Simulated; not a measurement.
# SnFP, r2SCAN0: a self-consistent calculation at fixed positions

Program: an electronic-structure code (development build), plane waves with its own PAW datasets. The system is an isolated atom, molecule or cluster in a periodic box.

## Input

Lengths are in Å, energies in eV and positions fractional. Keys for the starting density, mixing and convergence are left out.

```yaml
crystal:
  lattice:
    - [10.56966, 0.0, 0.0]
    - [0.0, 11.062673, 0.0]
    - [0.0, 0.0, 11.835571]
  atoms:
    - { symbol: Sn, position: [0.577748397, 0.427654975, 0.615373616], spin: 0.6667 }
    - { symbol: F, position: [0.489062454, 0.467983494, 0.458089931], spin: 0.6667 }
    - { symbol: P, position: [0.422251603, 0.572345025, 0.384626384], spin: 0.6667 }
kpoints:
  mp_grid: { grid: [1, 1, 1], shift: [0, 0, 0] }
magnetization:
  spin_polarized: true
scf:
  occupations: { method: fermi_dirac }
hamiltonian:
  pseudopotentials: { kind: paw }
  xc: r2scan0
basis:
  ecutwfc: 500
```

## Result

- Free energy: -7601.1359 eV per cell, -2533.7120 eV per atom (its zero depends on the PAW datasets)
- Valence electrons: 26
- k-points at the start of the run: 1
- Spin: collinear
- Total spin moment of the cell: about 4.0 μB

Electrons near each atom are the smooth valence density's integral over a sphere (radii in Å: Sn 1.40, F 0.96, P 1.39). The spheres may overlap, only waves up to 11 Å⁻¹ are summed, and the values aren't ionic charges. The spin moments are the program's own, from other spheres that don't overlap.

| Atom | Electrons | Spin moment, μB |
|---|---|---|
| Sn 1 | 12.09 | 0.16 |
| F 2 | 6.87 | 0.13 |
| P 3 | 4.92 | 0.31 |

Long-wave Fourier components of the smooth valence density, as its integral over the cell times exp(-iG·r), in electrons:

| h k l | d, Å | Re | Im |
|---|---|---|---|
| 0 0 1 | 11.836 | -20.2 | 4.27 |
| 0 1 0 | 11.063 | -22.7 | -5.30 |
| 1 0 0 | 10.570 | -22.5 | 3.74 |
| 0 1 1 | 8.082 | 22.3 | 0.69 |
| 0 1 -1 | 8.082 | 13.2 | 7.67 |
| 1 0 1 | 7.884 | 12.3 | -6.07 |
| 1 0 -1 | 7.884 | 22.9 | 0.72 |
| 1 1 0 | 7.642 | 23.1 | 1.49 |
| 1 -1 0 | 7.642 | 16.5 | -7.83 |
| 1 1 1 | 6.420 | -17.2 | 2.45 |
| 1 1 -1 | 6.420 | -18.8 | -5.33 |
| 1 -1 1 | 6.420 | -4.91 | 7.59 |
| 1 -1 -1 | 6.420 | -21.5 | 4.33 |
| 0 0 2 | 5.918 | 7.48 | -5.07 |

This state isn't known to be the ground state.
